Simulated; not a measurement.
# Lu2Au, r2SCAN +U: a self-consistent calculation at fixed positions

Program: an electronic-structure code (development build), plane waves with its own PAW datasets. The cell is a known structure type with other elements put in, at an estimated volume. It was generated, and needn't be a real material.

## Input

Lengths are in Å, energies in eV and positions fractional. Keys for the starting density, mixing and convergence are left out.

```yaml
crystal:
  lattice:
    - [0.0, 3.771483, 0.0]
    - [3.771483, 0.0, 0.0]
    - [1.885741, 1.885741, -4.838445]
  atoms:
    - { symbol: Lu, position: [0.333, 0.333, 0.334] }
    - { symbol: Lu, position: [0.667, 0.667, 0.666] }
    - { symbol: Au, position: [0.0, 0.0, 0.0] }
kpoints:
  mp_grid: { grid: [5, 5, 4], shift: [0.0, 0.0, 0.5] }
magnetization:
  spin_polarized: false
scf:
  occupations: { method: fermi_dirac, width: 0.0188 }
  lower_state_search: "off"
hamiltonian:
  pseudopotentials: { kind: paw }
  xc: r2scan
  hubbard:
    projectors: all-electron-ortho-atomic
    sites: [{ species: Au, l: d, u_eff: 5.74 }]
basis:
  ecutwfc: 500
```

## Result

- Free energy: -42651.0204 eV per cell, -14217.0068 eV per atom (its zero depends on the PAW datasets)
- Energy extrapolated to zero smearing: -42651.0182 eV per cell
- Valence electrons: 69
- k-points at the start of the run: 30
- Spin: not polarised

Electrons near each atom are the smooth valence density's integral over a sphere (radii in Å: Lu 1.40, Au 1.40). The spheres may overlap, only waves up to 11 Å⁻¹ are summed, and the values aren't ionic charges.

| Atom | Electrons |
|---|---|
| Lu 1 | 22.93 |
| Lu 2 | 22.93 |
| Au 3 | 18.02 |

Eigenvalues of the Hubbard occupation matrices (for one spin):

- Au 3 5d: 0.96 0.96 0.97 0.97 0.98

Long-wave Fourier components of the smooth valence density, as the integral over the cell of the density times exp(-iG·r), in electrons:

| h k l | d, Å | Re | Im |
|---|---|---|---|
| 0 0 1 | 4.838 | -5.66 | 0.00 |
| 0 1 1 | 3.514 | -5.15 | 0.00 |
| 1 0 1 | 3.514 | -5.15 | 0.00 |
| 0 1 0 | 3.514 | -5.14 | 0.00 |
| 1 0 0 | 3.514 | -5.14 | 0.00 |
| 1 1 1 | 2.667 | 42.2 | 0.00 |
| 1 -1 0 | 2.667 | 42.1 | 0.00 |
| 0 1 2 | 2.451 | 39.6 | 0.00 |
| 0 1 -1 | 2.451 | 39.6 | 0.00 |
| 1 0 2 | 2.451 | 39.6 | 0.00 |
| 1 0 -1 | 2.451 | 39.6 | 0.00 |
| 0 0 2 | 2.419 | -5.57 | 0.00 |
| 1 1 0 | 2.336 | -5.67 | 0.00 |
| 1 1 2 | 2.336 | -5.68 | 0.00 |

This state isn't known to be the ground state.
